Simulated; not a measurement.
# Te6Ta2Nb, r2SCAN: a self-consistent calculation at fixed positions

Program: an electronic-structure code (development build), plane waves with its own PAW datasets. The cell is a crystal's, with a point defect. It was generated, and needn't be a real material.

## Input

Lengths are in Å, energies in eV and positions fractional. Keys for the starting density, mixing and convergence are left out.

```yaml
crystal:
  lattice:
    - [0.003108, 3.633778, -0.004922]
    - [3.082885, -1.823297, 6.704223]
    - [6.505142, 0.014626, -6.715831]
  atoms:
    - { symbol: Te, position: [0.957974, 0.981454, 0.690773] }
    - { symbol: Te, position: [0.980587, 0.021502, 0.333112] }
    - { symbol: Ta, position: [0.705653, 0.280598, 0.280854] }
    - { symbol: Nb, position: [0.374569, 0.722537, 0.698466] }
    - { symbol: Te, position: [0.322887, 0.582333, 0.39411] }
    - { symbol: Te, position: [0.686187, 0.398211, 0.613752] }
    - { symbol: Ta, position: [0.940729, 0.980991, 0.000754] }
    - { symbol: Te, position: [0.614845, 0.285502, 0.024801] }
    - { symbol: Te, position: [0.337104, 0.704856, 0.968823] }
kpoints:
  mp_grid: { grid: [5, 3, 2], shift: [0.0, 0.5, 0.5] }
magnetization:
  spin_polarized: false
scf:
  occupations: { method: fermi_dirac }
  lower_state_search: "off"
hamiltonian:
  pseudopotentials: { kind: paw }
  xc: r2scan
basis:
  ecutwfc: 500
```

## Result

- Free energy: -66423.5197 eV per cell, -7380.3911 eV per atom (its zero depends on the PAW datasets)
- Energy extrapolated to zero smearing: -66423.4608 eV per cell
- Valence electrons: 135
- k-points at the start of the run: 15
- Spin: not polarised

Electrons near each atom are the smooth valence density's integral over a sphere (radii in Å: Te 1.40, Ta 1.40, Nb 1.40). The spheres may overlap, only waves up to 11 Å⁻¹ are summed, and the values aren't ionic charges.

| Atom | Electrons |
|---|---|
| Te 1 | 14.28 |
| Te 2 | 14.20 |
| Ta 3 | 11.40 |
| Nb 4 | 11.56 |
| Te 5 | 14.31 |
| Te 6 | 14.16 |
| Ta 7 | 11.23 |
| Te 8 | 14.38 |
| Te 9 | 14.39 |

Long-wave Fourier components of the smooth valence density, as its integral over the cell times exp(-iG·r), in electrons:

| h k l | d, Å | Re | Im |
|---|---|---|---|
| 0 0 1 | 8.717 | -0.69 | 1.71 |
| 0 1 0 | 6.878 | 4.35 | -0.46 |
| 0 1 -1 | 6.706 | 30.5 | -0.16 |
| 0 1 1 | 4.644 | -6.85 | 1.63 |
| 0 1 -2 | 4.488 | -2.75 | 0.45 |
| 0 0 2 | 4.359 | 5.44 | 0.70 |
| 0 2 -1 | 3.686 | -13.0 | 2.07 |
| 1 -1 0 | 3.514 | 1.34 | 8.07 |
| 1 0 0 | 3.513 | -2.11 | 7.00 |
| 0 2 0 | 3.439 | 3.27 | 1.56 |
| 1 -1 1 | 3.372 | -6.54 | -1.94 |
| 1 0 -1 | 3.365 | -7.60 | 2.15 |
| 0 2 -2 | 3.353 | -31.5 | -5.89 |
| 0 1 2 | 3.196 | -19.1 | 2.38 |

This state isn't known to be the ground state.
